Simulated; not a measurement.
# Cs8Sn4As8, a composed functional: a self-consistent calculation at fixed positions

Program: an electronic-structure code (development build), plane waves with its own PAW datasets. The cell is strained, with displaced atoms. It was generated, and needn't be a real material.

## Input

Lengths are in Å, energies in eV and positions fractional. Keys for the starting density, mixing and convergence are left out.

```yaml
crystal:
  lattice:
    - [-7.455046, 3.926276, 10.456049]
    - [-0.009113, -7.767703, -0.037859]
    - [7.390713, 3.909508, 3.446362]
  atoms:
    - { symbol: Cs, position: [0.324821, 0.336644, 0.044619] }
    - { symbol: Cs, position: [0.824184, 0.836906, 0.529024] }
    - { symbol: Cs, position: [0.181985, 0.143473, 0.478864] }
    - { symbol: Cs, position: [0.671012, 0.653814, 0.983743] }
    - { symbol: Cs, position: [0.073485, 0.76546, 0.78991] }
    - { symbol: Cs, position: [0.570267, 0.256961, 0.287342] }
    - { symbol: Cs, position: [0.422075, 0.71901, 0.724758] }
    - { symbol: Cs, position: [0.926035, 0.222692, 0.231204] }
    - { symbol: Sn, position: [0.367453, 0.873266, 0.377159] }
    - { symbol: Sn, position: [0.869826, 0.380772, 0.875087] }
    - { symbol: Sn, position: [0.129477, 0.625124, 0.140944] }
    - { symbol: Sn, position: [0.623067, 0.130086, 0.628697] }
    - { symbol: As, position: [0.450926, 0.225864, 0.644966] }
    - { symbol: As, position: [0.950967, 0.742433, 0.149932] }
    - { symbol: As, position: [0.046684, 0.274356, 0.845248] }
    - { symbol: As, position: [0.545319, 0.755602, 0.349806] }
    - { symbol: As, position: [0.205586, 0.615324, 0.397052] }
    - { symbol: As, position: [0.692241, 0.104811, 0.894322] }
    - { symbol: As, position: [0.315798, 0.876738, 0.103285] }
    - { symbol: As, position: [0.796787, 0.365049, 0.59709] }
kpoints:
  mp_grid: { grid: [2, 3, 3], shift: [0.0, 0.0, 0.5] }
magnetization:
  spin_polarized: false
scf:
  occupations: { method: methfessel_paxton, width: 0.0333 }
  lower_state_search: "off"
hamiltonian:
  pseudopotentials: { kind: paw }
  xc: { exchange: { rpw86: 0.77, pbe: 0.23 }, correlation: lda }
basis:
  ecutwfc: 420
```

## Result

- Free energy: -110041.5802 eV per cell, -5502.0790 eV per atom (its zero depends on the PAW datasets)
- Energy extrapolated to zero smearing: -110041.5802 eV per cell
- Valence electrons: 248
- k-points at the start of the run: 10
- Spin: not polarised

Electrons near each atom are the smooth valence density's integral over a sphere (radii in Å: Cs 1.40, Sn 1.40, As 1.40). The spheres may overlap, only waves up to 11 Å⁻¹ are summed, and the values aren't ionic charges.

| Atom | Electrons |
|---|---|
| Cs 1 | 6.69 |
| Cs 2 | 6.69 |
| Cs 3 | 6.69 |
| Cs 4 | 6.69 |
| Cs 5 | 6.68 |
| Cs 6 | 6.70 |
| Cs 7 | 6.69 |
| Cs 8 | 6.68 |
| Sn 9 | 12.40 |
| Sn 10 | 12.30 |
| Sn 11 | 12.29 |
| Sn 12 | 12.34 |
| As 13 | 14.11 |
| As 14 | 14.02 |
| As 15 | 14.01 |
| As 16 | 14.02 |
| As 17 | 14.16 |
| As 18 | 14.02 |
| As 19 | 14.07 |
| As 20 | 14.11 |

Long-wave Fourier components of the smooth valence density, as its integral over the cell times exp(-iG·r), in electrons:

| h k l | d, Å | Re | Im |
|---|---|---|---|
| 1 0 0 | 12.607 | -3.65 | -0.96 |
| 0 0 1 | 8.002 | -2.30 | -1.83 |
| 1 0 -1 | 7.404 | 69.2 | 0.87 |
| 0 1 -1 | 6.885 | -70.8 | 1.98 |
| 1 -1 0 | 6.872 | -68.7 | 1.38 |
| 1 -1 1 | 6.628 | 1.48 | -0.65 |
| 0 1 0 | 6.569 | 1.04 | 0.67 |
| 2 0 0 | 6.304 | 0.56 | 2.67 |
| 1 0 1 | 6.253 | -3.64 | 1.72 |
| 2 -1 0 | 5.611 | 3.48 | 1.60 |
| 1 1 -1 | 5.590 | -3.55 | 1.78 |
| 2 0 -1 | 5.468 | -0.18 | -0.70 |
| 2 -1 1 | 5.197 | 7.13 | -2.72 |
| 1 1 0 | 5.147 | 3.50 | 1.16 |

This state isn't known to be the ground state.
